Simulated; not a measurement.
# Hg2Lu2, a composed functional: a self-consistent calculation at fixed positions

Program: an electronic-structure code (development build), plane waves with its own PAW datasets. The cell is strained, with displaced atoms. It was generated, and needn't be a real material.

## Input

Lengths are in Å, energies in eV and positions fractional. Keys for the starting density, mixing and convergence are left out.

```yaml
crystal:
  lattice:
    - [7.037823, 0.082451, -0.096897]
    - [0.041226, 3.462896, -0.02759]
    - [-0.048449, -0.02759, 3.511433]
  atoms:
    - { symbol: Hg, position: [0.003432, 0.98721, 0.973227] }
    - { symbol: Hg, position: [0.499451, 0.998622, 0.991504] }
    - { symbol: Lu, position: [0.27744, 0.449178, 0.546658] }
    - { symbol: Lu, position: [0.756315, 0.484792, 0.49641] }
kpoints:
  mp_grid: { grid: [3, 5, 5], shift: [0.0, 0.5, 0.5] }
magnetization:
  spin_polarized: false
scf:
  occupations: { method: gaussian, width: 0.0158 }
  lower_state_search: "off"
hamiltonian:
  pseudopotentials: { kind: paw }
  xc: { exchange: r2scan, correlation: pbe }
basis:
  ecutwfc: 500
```

## Result

- Free energy: -57136.3094 eV per cell, -14284.0773 eV per atom (its zero depends on the PAW datasets)
- Energy extrapolated to zero smearing: -57136.3094 eV per cell
- Valence electrons: 90
- k-points at the start of the run: 38
- Spin: not polarised

Electrons near each atom are the smooth valence density's integral over a sphere (radii in Å: Hg 1.40, Lu 1.40). The spheres may overlap, only waves up to 11 Å⁻¹ are summed, and the values aren't ionic charges.

| Atom | Electrons |
|---|---|
| Hg 1 | 18.82 |
| Hg 2 | 18.93 |
| Lu 3 | 22.95 |
| Lu 4 | 22.88 |

Long-wave Fourier components of the smooth valence density, as its integral over the cell times exp(-iG·r), in electrons:

| h k l | d, Å | Re | Im |
|---|---|---|---|
| 1 0 0 | 7.034 | -3.01 | -0.14 |
| 2 0 0 | 3.517 | -7.91 | 7.31 |
| 0 0 1 | 3.510 | -8.52 | 8.12 |
| 0 1 0 | 3.462 | -8.13 | -6.37 |
| 1 0 -1 | 3.176 | -3.46 | -1.91 |
| 1 1 0 | 3.135 | -1.61 | 0.46 |
| 1 0 1 | 3.107 | 7.46 | -0.71 |
| 1 -1 0 | 3.078 | 5.82 | -3.15 |
| 2 0 -1 | 2.519 | 51.3 | -5.04 |
| 2 1 0 | 2.497 | 51.2 | 0.42 |
| 0 1 -1 | 2.484 | 48.1 | 8.40 |
| 2 0 1 | 2.451 | 47.3 | -7.87 |
| 0 1 1 | 2.446 | 49.8 | 5.29 |
| 2 -1 0 | 2.439 | 46.6 | -13.0 |

This state isn't known to be the ground state.
